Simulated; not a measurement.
# Ge2CuSc, r2SCAN: a self-consistent calculation at fixed positions

Program: an electronic-structure code (development build), plane waves with its own PAW datasets. The cell is a known structure type with other elements put in, then strained and with its atoms displaced. It was generated, and needn't be a real material.

## Input

Lengths are in Å, energies in eV and positions fractional. Keys for the starting density, mixing and convergence are left out.

```yaml
crystal:
  lattice:
    - [1.841877, 3.307526, -0.035523]
    - [-1.745077, 3.251639, 0.065088]
    - [-0.164338, 0.027881, 5.922801]
  atoms:
    - { symbol: Ge, position: [0.294436, 0.358355, 0.758667] }
    - { symbol: Ge, position: [0.646966, 0.650882, 0.233099] }
    - { symbol: Cu, position: [0.357822, 0.344357, 0.419029] }
    - { symbol: Sc, position: [0.017386, 0.005025, 0.026845] }
kpoints:
  mp_grid: { grid: [6, 6, 3], shift: [0.0, 0.0, 0.0] }
magnetization:
  spin_polarized: false
scf:
  occupations: { method: fermi_dirac }
  lower_state_search: "off"
hamiltonian:
  pseudopotentials: { kind: paw }
  xc: r2scan
basis:
  ecutwfc: 500
```

## Result

- Free energy: -17375.6288 eV per cell, -4343.9072 eV per atom (its zero depends on the PAW datasets)
- Energy extrapolated to zero smearing: -17375.5836 eV per cell
- Valence electrons: 58
- k-points at the start of the run: 56
- Spin: not polarised

Electrons near each atom are the smooth valence density's integral over a sphere (radii in Å: Ge 1.40, Cu 1.40, Sc 1.40). The spheres may overlap, only waves up to 11 Å⁻¹ are summed, and the values aren't ionic charges.

| Atom | Electrons |
|---|---|
| Ge 1 | 13.28 |
| Ge 2 | 13.51 |
| Cu 3 | 19.11 |
| Sc 4 | 10.06 |

Long-wave Fourier components of the smooth valence density, as its integral over the cell times exp(-iG·r), in electrons:

| h k l | d, Å | Re | Im |
|---|---|---|---|
| 0 0 1 | 5.916 | -4.21 | -10.1 |
| 1 1 0 | 3.278 | -6.54 | 12.0 |
| 1 0 0 | 3.185 | -11.6 | -14.0 |
| 0 1 0 | 3.103 | -13.7 | -12.1 |
| 0 0 2 | 2.958 | -5.28 | 9.09 |
| 1 1 1 | 2.880 | -1.20 | -15.0 |
| 1 0 -1 | 2.858 | 2.00 | 2.98 |
| 1 1 -1 | 2.855 | 19.1 | -11.6 |
| 0 1 1 | 2.811 | 20.9 | 12.8 |
| 1 0 1 | 2.753 | 23.3 | 15.4 |
| 0 1 -1 | 2.690 | 2.73 | 7.90 |
| 1 0 -2 | 2.217 | -2.94 | 3.08 |
| 1 1 2 | 2.208 | -3.26 | 1.93 |
| 0 1 2 | 2.201 | 20.7 | -12.6 |

This state isn't known to be the ground state.
